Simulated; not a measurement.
# Ca4As2, ωPBEh: a self-consistent calculation at fixed positions

Program: an electronic-structure code (development build), plane waves with its own PAW datasets. The cell is strained, with displaced atoms. It was generated, and needn't be a real material.

## Input

Lengths are in Å, energies in eV and positions fractional. Keys for the starting density, mixing and convergence are left out.

```yaml
crystal:
  lattice:
    - [-0.01294, 4.707381, 0.015684]
    - [4.706722, -0.01294, 0.005289]
    - [2.338004, 2.320866, -7.810083]
  atoms:
    - { symbol: Ca, position: [0.531935, 0.017362, 0.008908] }
    - { symbol: Ca, position: [0.98929, 0.528883, 0.017167] }
    - { symbol: Ca, position: [0.351398, 0.340563, 0.33941] }
    - { symbol: Ca, position: [0.662454, 0.662872, 0.656739] }
    - { symbol: As, position: [0.154325, 0.158486, 0.727141] }
    - { symbol: As, position: [0.88126, 0.865742, 0.259159] }
kpoints:
  mp_grid: { grid: [2, 2, 1], shift: [0, 0, 0] }
magnetization:
  spin_polarized: false
scf:
  occupations: { method: gaussian, width: 0.0822 }
hamiltonian:
  pseudopotentials: { kind: paw }
  xc: wpbeh
basis:
  ecutwfc: 420
```

## Result

The hybrid ran on the mesh above. Its free energy and density were then corrected to a 4×4×3 mesh, by adding the change that a PBE run showed between the two meshes.

- Free energy: -16993.7695 eV per cell, -2832.2949 eV per atom (its zero depends on the PAW datasets)
- Valence electrons: 70
- k-points at the start of the run: 4
- Spin: not polarised

Electrons near each atom are the smooth valence density's integral over a sphere (radii in Å: Ca 1.40, As 1.40). The spheres may overlap, only waves up to 11 Å⁻¹ are summed, and the values aren't ionic charges.

| Atom | Electrons |
|---|---|
| Ca 1 | 8.47 |
| Ca 2 | 8.48 |
| Ca 3 | 8.33 |
| Ca 4 | 8.30 |
| As 5 | 14.02 |
| As 6 | 14.10 |

Long-wave Fourier components of the smooth valence density, as its integral over the cell times exp(-iG·r), in electrons:

| h k l | d, Å | Re | Im |
|---|---|---|---|
| 0 0 1 | 7.820 | 5.36 | -1.67 |
| 1 0 0 | 4.516 | 8.12 | 0.47 |
| 0 1 0 | 4.510 | 7.33 | -0.53 |
| 0 1 1 | 4.504 | 12.2 | 0.31 |
| 1 0 1 | 4.499 | 11.5 | 0.58 |
| 0 0 2 | 3.910 | -15.1 | -4.39 |
| 1 0 -1 | 3.506 | -5.82 | 4.12 |
| 0 1 -1 | 3.498 | -6.59 | 2.12 |
| 0 1 2 | 3.490 | -4.24 | 1.07 |
| 1 0 2 | 3.482 | -5.28 | 1.22 |
| 1 -1 0 | 3.337 | 22.0 | -2.09 |
| 1 1 1 | 3.319 | 21.8 | -0.13 |
| 1 -1 -1 | 3.073 | -17.5 | -1.41 |
| 1 -1 1 | 3.066 | -20.9 | 0.10 |

This state isn't known to be the ground state.
